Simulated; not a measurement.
# Bi2Hf4, a composed functional: a self-consistent calculation at fixed positions

Program: an electronic-structure code (development build), plane waves with its own PAW datasets. The cell is a known structure type with other elements put in, then strained and with its atoms displaced. It was generated, and needn't be a real material.

## Input

Lengths are in Å, energies in eV and positions fractional. Keys for the starting density, mixing and convergence are left out.

```yaml
crystal:
  lattice:
    - [0.002117, 4.027794, 4.019427]
    - [4.018655, 0.006519, 4.015025]
    - [4.020618, 4.025356, 0.004556]
  atoms:
    - { symbol: Bi, position: [0.001749, 0.982173, 0.999344] }
    - { symbol: Bi, position: [0.229969, 0.237453, 0.274581] }
    - { symbol: Hf, position: [0.641634, 0.640689, 0.587167] }
    - { symbol: Hf, position: [0.102547, 0.645553, 0.647969] }
    - { symbol: Hf, position: [0.607972, 0.658667, 0.126781] }
    - { symbol: Hf, position: [0.618941, 0.128057, 0.630883] }
kpoints:
  mp_grid: { grid: [4, 4, 4], shift: [0.5, 0.0, 0.5] }
magnetization:
  spin_polarized: false
scf:
  occupations: { method: fermi_dirac }
  lower_state_search: "off"
hamiltonian:
  pseudopotentials: { kind: paw }
  xc: { exchange: r2scan, correlation: pbe }
basis:
  ecutwfc: 500
```

## Result

- Free energy: -87739.3733 eV per cell, -14623.2289 eV per atom (its zero depends on the PAW datasets)
- Energy extrapolated to zero smearing: -87739.2964 eV per cell
- Valence electrons: 134
- k-points at the start of the run: 32
- Spin: not polarised

Electrons near each atom are the smooth valence density's integral over a sphere (radii in Å: Bi 1.40, Hf 1.40). The spheres may overlap, only waves up to 11 Å⁻¹ are summed, and the values aren't ionic charges.

| Atom | Electrons |
|---|---|
| Bi 1 | 12.96 |
| Bi 2 | 12.95 |
| Hf 3 | 24.34 |
| Hf 4 | 24.33 |
| Hf 5 | 24.35 |
| Hf 6 | 24.32 |

Long-wave Fourier components of the smooth valence density, as its integral over the cell times exp(-iG·r), in electrons:

| h k l | d, Å | Re | Im |
|---|---|---|---|
| 1 1 1 | 4.646 | -24.4 | -13.4 |
| 1 0 0 | 4.643 | -16.5 | 20.9 |
| 0 0 1 | 4.639 | -21.6 | 18.0 |
| 0 1 0 | 4.636 | -11.6 | 26.6 |
| 1 0 1 | 4.023 | 0.84 | 0.31 |
| 0 1 1 | 4.019 | 2.93 | 2.36 |
| 1 1 0 | 4.015 | -6.73 | -0.50 |
| 2 1 1 | 2.845 | 15.1 | 3.20 |
| 1 1 2 | 2.845 | 15.2 | -7.90 |
| 1 -1 0 | 2.842 | 14.9 | -0.79 |
| 1 2 1 | 2.840 | 13.5 | -5.58 |
| 1 0 -1 | 2.840 | 14.7 | -9.14 |
| 0 1 -1 | 2.839 | 14.3 | 0.21 |
| 2 1 2 | 2.428 | 27.0 | -25.7 |

This state isn't known to be the ground state.
